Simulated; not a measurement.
# Nd2Cu2Si2, PBE: a self-consistent calculation at fixed positions

Program: an electronic-structure code (development build), plane waves with its own PAW datasets. The cell is strained, with displaced atoms. It was generated, and needn't be a real material.

## Input

Lengths are in Å, energies in eV and positions fractional. Keys for the starting density, mixing and convergence are left out.

```yaml
crystal:
  lattice:
    - [4.184561, -0.007019, 0.020279]
    - [-2.098359, 3.620182, -0.017192]
    - [0.037677, -0.01513, 7.684282]
  atoms:
    - { symbol: Nd, position: [0.956512, 0.042028, 0.996447] }
    - { symbol: Nd, position: [0.972003, 0.987292, 0.534477] }
    - { symbol: Cu, position: [0.266141, 0.672217, 0.266461] }
    - { symbol: Cu, position: [0.694585, 0.300015, 0.746688] }
    - { symbol: Si, position: [0.361253, 0.616773, 0.715846] }
    - { symbol: Si, position: [0.650978, 0.330639, 0.242453] }
kpoints:
  mp_grid: { grid: [5, 5, 3], shift: [0.0, 0.0, 0.0] }
magnetization:
  spin_polarized: false
scf:
  occupations: { method: fermi_dirac }
  lower_state_search: "off"
hamiltonian:
  pseudopotentials: { kind: paw }
  xc: pbe
basis:
  ecutwfc: 420
```

## Result

- Free energy: -29183.0836 eV per cell, -4863.8473 eV per atom (its zero depends on the PAW datasets)
- Energy extrapolated to zero smearing: -29182.4990 eV per cell
- Valence electrons: 74
- k-points at the start of the run: 38
- Spin: not polarised

Electrons near each atom are the smooth valence density's integral over a sphere (radii in Å: Nd 1.40, Cu 1.40, Si 1.40). The spheres may overlap, only waves up to 11 Å⁻¹ are summed, and the values aren't ionic charges.

| Atom | Electrons |
|---|---|
| Nd 1 | 11.56 |
| Nd 2 | 11.71 |
| Cu 3 | 18.73 |
| Cu 4 | 18.89 |
| Si 5 | 3.65 |
| Si 6 | 3.44 |

Long-wave Fourier components of the smooth valence density, as its integral over the cell times exp(-iG·r), in electrons:

| h k l | d, Å | Re | Im |
|---|---|---|---|
| 0 0 1 | 7.684 | -2.56 | 2.91 |
| 0 0 2 | 3.842 | -19.0 | -1.67 |
| 1 -1 0 | 3.627 | -11.3 | 4.25 |
| 1 0 0 | 3.617 | 6.61 | 2.84 |
| 0 1 0 | 3.617 | 1.43 | -2.92 |
| 1 -1 1 | 3.293 | 15.4 | 4.87 |
| 1 0 1 | 3.281 | -26.9 | 0.27 |
| 0 1 -1 | 3.277 | -24.5 | -7.61 |
| 0 1 1 | 3.267 | 26.4 | -0.06 |
| 1 -1 -1 | 3.267 | -14.0 | -0.92 |
| 1 0 -1 | 3.264 | 27.7 | 4.31 |
| 1 -1 2 | 2.651 | 30.3 | 0.23 |
| 1 0 2 | 2.642 | 20.3 | 0.87 |
| 0 1 -2 | 2.639 | 24.0 | 3.25 |

This state isn't known to be the ground state.
